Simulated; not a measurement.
# Ge3Zr2, PBE: a self-consistent calculation at fixed positions

Program: an electronic-structure code (development build), plane waves with its own PAW datasets. The cell is a crystal's, with a point defect. It was generated, and needn't be a real material.

## Input

Lengths are in Å, energies in eV and positions fractional. Keys for the starting density, mixing and convergence are left out.

```yaml
crystal:
  lattice:
    - [3.750621, 0.010202, -0.001233]
    - [1.855152, -7.499979, -0.027116]
    - [0.001224, -0.013309, -3.795405]
  atoms:
    - { symbol: Ge, position: [0.732921, 0.507134, 0.717328] }
    - { symbol: Ge, position: [0.210642, 0.503082, 0.280735] }
    - { symbol: Zr, position: [0.140775, 0.782983, 0.741875] }
    - { symbol: Zr, position: [0.859861, 0.189144, 0.209054] }
    - { symbol: Ge, position: [0.520804, 0.88425, 0.243953] }
kpoints:
  mp_grid: { grid: [5, 3, 5], shift: [0.5, 0.0, 0.0] }
magnetization:
  spin_polarized: false
scf:
  occupations: { method: fermi_dirac }
  lower_state_search: "off"
hamiltonian:
  pseudopotentials: { kind: paw }
  xc: pbe
basis:
  ecutwfc: 420
```

## Result

- Free energy: -21253.7089 eV per cell, -4250.7418 eV per atom (its zero depends on the PAW datasets)
- Energy extrapolated to zero smearing: -21253.6515 eV per cell
- Valence electrons: 66
- k-points at the start of the run: 38
- Spin: not polarised

Electrons near each atom are the smooth valence density's integral over a sphere (radii in Å: Ge 1.40, Zr 1.40). The spheres may overlap, only waves up to 11 Å⁻¹ are summed, and the values aren't ionic charges.

| Atom | Electrons |
|---|---|
| Ge 1 | 13.11 |
| Ge 2 | 13.09 |
| Zr 3 | 10.18 |
| Zr 4 | 9.78 |
| Ge 5 | 13.12 |

Long-wave Fourier components of the smooth valence density, as its integral over the cell times exp(-iG·r), in electrons:

| h k l | d, Å | Re | Im |
|---|---|---|---|
| 0 1 0 | 7.505 | -10.2 | 10.1 |
| 0 0 1 | 3.795 | -2.42 | -10.6 |
| 0 2 0 | 3.752 | 10.8 | 7.39 |
| 1 0 0 | 3.643 | -0.12 | 1.50 |
| 1 1 0 | 3.634 | 2.54 | -5.13 |
| 0 1 1 | 3.397 | -1.06 | -10.5 |
| 0 1 -1 | 3.377 | 10.9 | 6.98 |
| 1 -1 0 | 3.009 | -14.0 | 7.64 |
| 1 2 0 | 2.993 | -1.77 | -9.25 |
| 0 2 1 | 2.678 | -0.19 | -2.65 |
| 0 2 -1 | 2.659 | -8.19 | 1.86 |
| 1 0 -1 | 2.630 | 8.57 | -4.72 |
| 1 1 1 | 2.628 | 9.51 | 9.13 |
| 1 0 1 | 2.627 | -8.40 | 6.89 |

This state isn't known to be the ground state.
